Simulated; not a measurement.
# BiBa2Sb2, r2SCAN: a self-consistent calculation at fixed positions

Program: an electronic-structure code (development build), plane waves with its own PAW datasets. The cell is strained, with displaced atoms. It was generated, and needn't be a real material.

## Input

Lengths are in Å, energies in eV and positions fractional. Keys for the starting density, mixing and convergence are left out.

```yaml
crystal:
  lattice:
    - [-2.396798, 3.799397, 4.861432]
    - [4.82539, -0.021556, 0.032163]
    - [2.362291, 3.938472, -4.98617]
  atoms:
    - { symbol: Bi, position: [0.998766, 0.979703, 0.000529] }
    - { symbol: Ba, position: [0.707003, 0.247182, 0.279844] }
    - { symbol: Ba, position: [0.258553, 0.770718, 0.7472] }
    - { symbol: Sb, position: [0.671479, 0.479208, 0.698549] }
    - { symbol: Sb, position: [0.292241, 0.502942, 0.305097] }
kpoints:
  mp_grid: { grid: [3, 4, 3], shift: [0.5, 0.5, 0.0] }
magnetization:
  spin_polarized: false
scf:
  occupations: { method: cold, width: 0.0403 }
  lower_state_search: "off"
hamiltonian:
  pseudopotentials: { kind: paw }
  xc: r2scan
basis:
  ecutwfc: 500
```

## Result

- Free energy: -37342.9778 eV per cell, -7468.5956 eV per atom (its zero depends on the PAW datasets)
- Energy extrapolated to zero smearing: -37342.9776 eV per cell
- Valence electrons: 65
- k-points at the start of the run: 18
- Spin: not polarised

Electrons near each atom are the smooth valence density's integral over a sphere (radii in Å: Bi 1.40, Ba 1.40, Sb 1.40). The spheres may overlap, only waves up to 11 Å⁻¹ are summed, and the values aren't ionic charges.

| Atom | Electrons |
|---|---|
| Bi 1 | 12.83 |
| Ba 2 | 7.36 |
| Ba 3 | 7.37 |
| Sb 4 | 13.12 |
| Sb 5 | 13.13 |

Long-wave Fourier components of the smooth valence density, as its integral over the cell times exp(-iG·r), in electrons:

| h k l | d, Å | Re | Im |
|---|---|---|---|
| 0 0 1 | 6.187 | 2.61 | 0.20 |
| 1 0 0 | 5.996 | 0.69 | -1.24 |
| 1 0 -1 | 4.938 | 23.4 | 0.80 |
| 0 1 0 | 4.358 | -11.2 | 0.04 |
| 1 -1 -1 | 4.313 | -9.94 | -2.29 |
| 1 -1 0 | 4.110 | 6.60 | -2.60 |
| 0 1 1 | 4.078 | 8.74 | 3.18 |
| 1 0 1 | 3.867 | 3.73 | -1.40 |
| 0 1 -1 | 3.204 | 20.7 | 1.64 |
| 1 -1 -2 | 3.153 | 21.5 | 1.91 |
| 1 1 0 | 3.135 | 23.2 | 2.86 |
| 2 -1 -1 | 3.115 | 20.6 | 2.63 |
| 0 0 2 | 3.094 | -13.2 | 1.46 |
| 1 0 -2 | 3.065 | 5.28 | 0.12 |

This state isn't known to be the ground state.
